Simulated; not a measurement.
# W3Sb, r2SCAN: a self-consistent calculation at fixed positions

Program: an electronic-structure code (development build), plane waves with its own PAW datasets. The cell is a known structure type with other elements put in, at an estimated volume. It was generated, and needn't be a real material.

## Input

Lengths are in Å, energies in eV and positions fractional. Keys for the starting density, mixing and convergence are left out.

```yaml
crystal:
  lattice:
    - [0.0, 3.49265869, 3.49265869]
    - [3.49265869, 0.0, 3.49265869]
    - [3.49265869, 3.49265869, 0.0]
  atoms:
    - { symbol: W, position: [0.5, 0.5, 0.5] }
    - { symbol: W, position: [0.25, 0.25, 0.25] }
    - { symbol: W, position: [0.75, 0.75, 0.75] }
    - { symbol: Sb, position: [0.0, 0.0, 0.0] }
kpoints:
  mp_grid: { grid: [5, 5, 5], shift: [0.0, 0.0, 0.0] }
magnetization:
  spin_polarized: false
scf:
  occupations: { method: methfessel_paxton, width: 0.2093 }
  lower_state_search: "off"
hamiltonian:
  pseudopotentials: { kind: paw }
  xc: r2scan
basis:
  ecutwfc: 500
```

## Result

- Free energy: -37685.9524 eV per cell, -9421.4881 eV per atom (its zero depends on the PAW datasets)
- Energy extrapolated to zero smearing: -37685.9470 eV per cell
- Valence electrons: 57
- k-points at the start of the run: 10
- Spin: not polarised

Electrons near each atom are the smooth valence density's integral over a sphere (radii in Å: W 1.40, Sb 1.40). The spheres may overlap, only waves up to 11 Å⁻¹ are summed, and the values aren't ionic charges.

| Atom | Electrons |
|---|---|
| W 1 | 12.00 |
| W 2 | 12.09 |
| W 3 | 12.09 |
| Sb 4 | 13.05 |

Long-wave Fourier components of the smooth valence density, as its integral over the cell times exp(-iG·r), in electrons:

| h k l | d, Å | Re | Im |
|---|---|---|---|
| 0 0 1 | 4.033 | 1.28 | 0.00 |
| 0 1 0 | 4.033 | 1.28 | 0.00 |
| 1 0 0 | 4.033 | 1.28 | 0.00 |
| 1 1 1 | 4.033 | 1.28 | 0.00 |
| 0 1 1 | 3.493 | 1.31 | 0.00 |
| 1 0 1 | 3.493 | 1.31 | 0.00 |
| 1 1 0 | 3.493 | 1.31 | 0.00 |
| 0 1 -1 | 2.470 | 24.1 | 0.00 |
| 1 0 -1 | 2.470 | 24.1 | 0.00 |
| 1 1 2 | 2.470 | 24.1 | 0.00 |
| 1 2 1 | 2.470 | 24.1 | 0.00 |
| 1 -1 0 | 2.470 | 24.1 | 0.00 |
| 2 1 1 | 2.470 | 24.1 | 0.00 |
| 1 1 -1 | 2.106 | 2.03 | 0.00 |

This state isn't known to be the ground state.
